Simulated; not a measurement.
# S3NiSr, r2SCAN: a self-consistent calculation at fixed positions

Program: an electronic-structure code (development build), plane waves with its own PAW datasets. The cell is a crystal's, with a point defect. It was generated, and needn't be a real material.

## Input

Lengths are in Å, energies in eV and positions fractional. Keys for the starting density, mixing and convergence are left out.

```yaml
crystal:
  lattice:
    - [0.07849, 4.338326, -0.121128]
    - [4.434861, 0.07849, 0.026091]
    - [2.226732, 2.347424, -5.249148]
  atoms:
    - { symbol: S, position: [0.781404, 0.244529, 0.506458] }
    - { symbol: S, position: [0.214997, 0.72977, 0.507293] }
    - { symbol: Ni, position: [0.444424, 0.413686, 0.147211] }
    - { symbol: S, position: [0.691979, 0.679074, 0.665125] }
    - { symbol: Sr, position: [0.006184, 0.999849, 0.002317] }
kpoints:
  mp_grid: { grid: [5, 5, 4], shift: [0.0, 0.5, 0.0] }
magnetization:
  spin_polarized: false
scf:
  occupations: { method: fermi_dirac }
  lower_state_search: "off"
hamiltonian:
  pseudopotentials: { kind: paw }
  xc: r2scan
basis:
  ecutwfc: 500
```

## Result

- Free energy: -12117.8646 eV per cell, -2423.5729 eV per atom (its zero depends on the PAW datasets)
- Energy extrapolated to zero smearing: -12117.8459 eV per cell
- Valence electrons: 46
- k-points at the start of the run: 51
- Spin: not polarised

Electrons near each atom are the smooth valence density's integral over a sphere (radii in Å: S 1.32, Ni 1.38, Sr 1.40). The spheres may overlap, only waves up to 11 Å⁻¹ are summed, and the values aren't ionic charges.

| Atom | Electrons |
|---|---|
| S 1 | 5.32 |
| S 2 | 5.47 |
| Ni 3 | 17.25 |
| S 4 | 5.53 |
| Sr 5 | 7.99 |

Long-wave Fourier components of the smooth valence density, as its integral over the cell times exp(-iG·r), in electrons:

| h k l | d, Å | Re | Im |
|---|---|---|---|
| 0 0 1 | 5.195 | 5.60 | -8.82 |
| 0 1 0 | 4.096 | -8.99 | -4.66 |
| 1 0 1 | 4.078 | -10.6 | 5.20 |
| 0 1 1 | 4.058 | -9.85 | 2.61 |
| 1 0 0 | 3.922 | -8.09 | -2.11 |
| 1 1 1 | 3.156 | 16.0 | -1.61 |
| 1 -1 0 | 3.043 | 15.4 | -2.66 |
| 1 0 2 | 2.781 | 6.16 | 12.5 |
| 0 1 -1 | 2.747 | 5.01 | -13.0 |
| 1 1 2 | 2.735 | 15.1 | -8.86 |
| 0 1 2 | 2.712 | 2.48 | 12.3 |
| 1 -1 1 | 2.682 | 12.8 | -10.4 |
| 1 1 0 | 2.661 | 14.7 | 8.72 |
| 1 0 -1 | 2.635 | 1.18 | -12.5 |

This state isn't known to be the ground state.
